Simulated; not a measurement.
# Sc3Ag3Sn3, a composed functional +U: a self-consistent calculation at fixed positions

Program: an electronic-structure code (development build), plane waves with its own PAW datasets. The cell is strained, with displaced atoms. It was generated, and needn't be a real material.

## Input

Lengths are in Å, energies in eV and positions fractional. Keys for the starting density, mixing and convergence are left out.

```yaml
crystal:
  lattice:
    - [3.506329, 6.062146, -0.157981]
    - [-3.473365, 6.043114, -0.087521]
    - [-0.04317, -0.086842, 4.37832]
  atoms:
    - { symbol: Sc, position: [0.530679, 0.469879, 0.466003] }
    - { symbol: Sc, position: [0.410797, 0.960503, 0.527114] }
    - { symbol: Sc, position: [0.017954, 0.538607, 0.510157] }
    - { symbol: Ag, position: [0.288138, 0.730774, 0.042059] }
    - { symbol: Ag, position: [0.749638, 0.981728, 0.027553] }
    - { symbol: Ag, position: [0.939245, 0.25106, 0.986146] }
    - { symbol: Sn, position: [0.690157, 0.683513, 0.010794] }
    - { symbol: Sn, position: [0.326176, 0.331527, 0.963622] }
    - { symbol: Sn, position: [0.050609, 0.976854, 0.447914] }
kpoints:
  mp_grid: { grid: [3, 3, 4], shift: [0.0, 0.0, 0.0] }
magnetization:
  spin_polarized: false
scf:
  occupations: { method: gaussian, width: 0.1135 }
  lower_state_search: "off"
hamiltonian:
  pseudopotentials: { kind: paw }
  xc: { exchange: r2scan, correlation: pbesol }
  hubbard:
    projectors: all-electron-ortho-atomic
    sites: [{ species: Sc, l: d, u_eff: 4.42 }]
basis:
  ecutwfc: 500
```

## Result

- Free energy: -47404.3953 eV per cell, -5267.1550 eV per atom (its zero depends on the PAW datasets)
- Energy extrapolated to zero smearing: -47404.3925 eV per cell
- Valence electrons: 132
- k-points at the start of the run: 19
- Spin: not polarised

Electrons near each atom are the smooth valence density's integral over a sphere (radii in Å: Sc 1.40, Ag 1.40, Sn 1.40). The spheres may overlap, only waves up to 11 Å⁻¹ are summed, and the values aren't ionic charges.

| Atom | Electrons |
|---|---|
| Sc 1 | 9.35 |
| Sc 2 | 9.53 |
| Sc 3 | 9.33 |
| Ag 4 | 18.47 |
| Ag 5 | 18.38 |
| Ag 6 | 18.26 |
| Sn 7 | 12.83 |
| Sn 8 | 12.61 |
| Sn 9 | 12.69 |

Eigenvalues of the Hubbard occupation matrices (for one spin):

- Sc 1 3d: 0.08 0.09 0.15 0.21 0.26
- Sc 2 3d: 0.07 0.13 0.15 0.21 0.29
- Sc 3 3d: 0.09 0.10 0.12 0.17 0.32

Long-wave Fourier components of the smooth valence density, as the integral over the cell of the density times exp(-iG·r), in electrons:

| h k l | d, Å | Re | Im |
|---|---|---|---|
| 1 0 0 | 6.058 | 5.50 | -0.62 |
| 1 1 0 | 6.049 | 12.2 | -5.03 |
| 0 1 0 | 6.032 | 6.85 | 6.81 |
| 0 0 1 | 4.375 | 32.9 | -6.90 |
| 1 1 -1 | 3.614 | 0.08 | 13.9 |
| 1 0 -1 | 3.611 | -1.68 | 13.4 |
| 0 1 -1 | 3.546 | -5.69 | 1.64 |
| 0 1 1 | 3.537 | 9.08 | -5.36 |
| 2 1 0 | 3.499 | 5.10 | -20.6 |
| 1 -1 0 | 3.489 | 3.10 | 21.9 |
| 1 0 1 | 3.486 | 0.26 | 11.7 |
| 1 2 0 | 3.484 | 6.54 | 8.30 |
| 1 1 1 | 3.479 | 2.25 | -5.07 |
| 2 0 0 | 3.029 | -4.57 | 12.8 |

This state isn't known to be the ground state.
